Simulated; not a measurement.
# Pd2Co4S8, a composed functional: a self-consistent calculation at fixed positions

Program: an electronic-structure code (development build), plane waves with its own PAW datasets. The cell is a known structure type with other elements put in, then strained and with its atoms displaced. It was generated, and needn't be a real material.

## Input

Lengths are in Å, energies in eV and positions fractional. Keys for the starting density, mixing and convergence are left out.

```yaml
crystal:
  lattice:
    - [0.192607, 4.920545, 4.811734]
    - [5.010526, 0.003609, 5.000731]
    - [4.95392, 5.052938, 0.060215]
  atoms:
    - { symbol: Pd, position: [0.002186, 0.002631, 0.002568] }
    - { symbol: Pd, position: [0.252868, 0.250161, 0.247342] }
    - { symbol: Co, position: [0.123428, 0.1249, 0.131338] }
    - { symbol: Co, position: [0.620883, 0.123539, 0.125776] }
    - { symbol: Co, position: [0.113456, 0.127625, 0.622459] }
    - { symbol: Co, position: [0.114772, 0.627807, 0.1313] }
    - { symbol: S, position: [0.378145, 0.387279, 0.36007] }
    - { symbol: S, position: [0.378239, 0.87294, 0.868998] }
    - { symbol: S, position: [0.376974, 0.380304, 0.872687] }
    - { symbol: S, position: [0.869422, 0.37952, 0.877487] }
    - { symbol: S, position: [0.869498, 0.37581, 0.383465] }
    - { symbol: S, position: [0.872557, 0.886273, 0.873396] }
    - { symbol: S, position: [0.373675, 0.879668, 0.378012] }
    - { symbol: S, position: [0.872735, 0.880261, 0.385843] }
kpoints:
  mp_grid: { grid: [4, 3, 3], shift: [0.5, 0.0, 0.5] }
magnetization:
  spin_polarized: false
scf:
  occupations: { method: gaussian, width: 0.1345 }
  lower_state_search: "off"
hamiltonian:
  pseudopotentials: { kind: paw }
  xc: { exchange: r2scan, correlation: pbe }
basis:
  ecutwfc: 500
```

## Result

- Free energy: -41729.8944 eV per cell, -2980.7067 eV per atom (its zero depends on the PAW datasets)
- Energy extrapolated to zero smearing: -41729.8570 eV per cell
- Valence electrons: 152
- k-points at the start of the run: 18
- Spin: not polarised

Electrons near each atom are the smooth valence density's integral over a sphere (radii in Å: Pd 1.40, Co 1.39, S 1.32). The spheres may overlap, only waves up to 11 Å⁻¹ are summed, and the values aren't ionic charges.

| Atom | Electrons |
|---|---|
| Pd 1 | 19.29 |
| Pd 2 | 19.49 |
| Co 3 | 17.31 |
| Co 4 | 17.81 |
| Co 5 | 17.39 |
| Co 6 | 17.25 |
| S 7 | 5.42 |
| S 8 | 5.55 |
| S 9 | 5.47 |
| S 10 | 5.41 |
| S 11 | 5.54 |
| S 12 | 5.47 |
| S 13 | 5.49 |
| S 14 | 5.41 |

Long-wave Fourier components of the smooth valence density, as its integral over the cell times exp(-iG·r), in electrons:

| h k l | d, Å | Re | Im |
|---|---|---|---|
| 1 1 1 | 5.774 | 36.3 | 38.6 |
| 0 1 0 | 5.768 | 37.6 | -37.7 |
| 0 0 1 | 5.675 | 36.3 | -38.4 |
| 1 0 0 | 5.476 | 37.7 | -35.6 |
| 1 0 1 | 4.982 | -2.44 | -0.48 |
| 0 1 1 | 4.880 | -0.36 | -0.73 |
| 1 1 0 | 4.870 | 0.74 | -0.20 |
| 1 2 1 | 3.539 | 25.9 | 1.42 |
| 1 1 2 | 3.537 | 25.9 | -0.89 |
| 0 1 -1 | 3.531 | 25.8 | 0.04 |
| 1 -1 0 | 3.437 | 25.4 | 0.14 |
| 2 1 1 | 3.436 | 25.2 | 1.10 |
| 1 0 -1 | 3.361 | 25.0 | 0.12 |
| 1 0 2 | 3.024 | -5.62 | -5.96 |

This state isn't known to be the ground state.
